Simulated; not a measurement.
# As4Pa2, r2SCAN: a self-consistent calculation at fixed positions

Program: an electronic-structure code (development build), plane waves with its own PAW datasets. The cell is disordered. It was generated, and needn't be a real material.

## Input

Lengths are in Å, energies in eV and positions fractional. Keys for the starting density, mixing and convergence are left out.

```yaml
crystal:
  lattice:
    - [4.917381, 0.493112, -0.049544]
    - [0.107197, 5.060432, 0.160784]
    - [-0.242079, 0.162242, 5.829524]
  atoms:
    - { symbol: As, position: [0.456066, 0.38709, 0.519217] }
    - { symbol: As, position: [0.000306, 0.521473, 0.681479] }
    - { symbol: As, position: [0.61286, 0.436804, 0.929891] }
    - { symbol: As, position: [0.098922, 0.412729, 0.193027] }
    - { symbol: Pa, position: [0.794993, 0.941092, 0.302024] }
    - { symbol: Pa, position: [0.26945, 0.977168, 0.865842] }
kpoints:
  mp_grid: { grid: [4, 4, 3], shift: [0.5, 0.5, 0.0] }
magnetization:
  spin_polarized: false
scf:
  occupations: { method: cold, width: 0.0349 }
  lower_state_search: "off"
hamiltonian:
  pseudopotentials: { kind: paw }
  xc: r2scan
basis:
  ecutwfc: 500
```

## Result

- Free energy: -46773.2494 eV per cell, -7795.5416 eV per atom (its zero depends on the PAW datasets)
- Energy extrapolated to zero smearing: -46773.2492 eV per cell
- Valence electrons: 86
- k-points at the start of the run: 24
- Spin: not polarised

Electrons near each atom are the smooth valence density's integral over a sphere (radii in Å: As 1.40, Pa 1.40). The spheres may overlap, only waves up to 11 Å⁻¹ are summed, and the values aren't ionic charges.

| Atom | Electrons |
|---|---|
| As 1 | 14.23 |
| As 2 | 14.24 |
| As 3 | 14.18 |
| As 4 | 14.15 |
| Pa 5 | 9.59 |
| Pa 6 | 9.64 |

Long-wave Fourier components of the smooth valence density, as its integral over the cell times exp(-iG·r), in electrons:

| h k l | d, Å | Re | Im |
|---|---|---|---|
| 0 0 1 | 5.818 | 1.32 | 4.94 |
| 0 1 0 | 5.017 | -28.4 | -13.9 |
| 1 0 0 | 4.899 | 2.52 | -2.91 |
| 0 1 1 | 3.928 | 0.28 | -7.26 |
| 1 0 -1 | 3.855 | -1.58 | 6.84 |
| 1 1 0 | 3.744 | -5.97 | 8.41 |
| 0 1 -1 | 3.683 | 5.44 | 8.11 |
| 1 0 1 | 3.648 | 1.86 | -4.15 |
| 1 -1 0 | 3.306 | 1.54 | -6.62 |
| 1 1 1 | 3.156 | 12.3 | -11.0 |
| 1 1 -1 | 3.140 | -4.03 | -22.4 |
| 1 -1 -1 | 2.980 | -24.8 | 1.73 |
| 0 0 2 | 2.909 | -1.91 | -1.81 |
| 1 -1 1 | 2.780 | 15.9 | -8.80 |

This state isn't known to be the ground state.
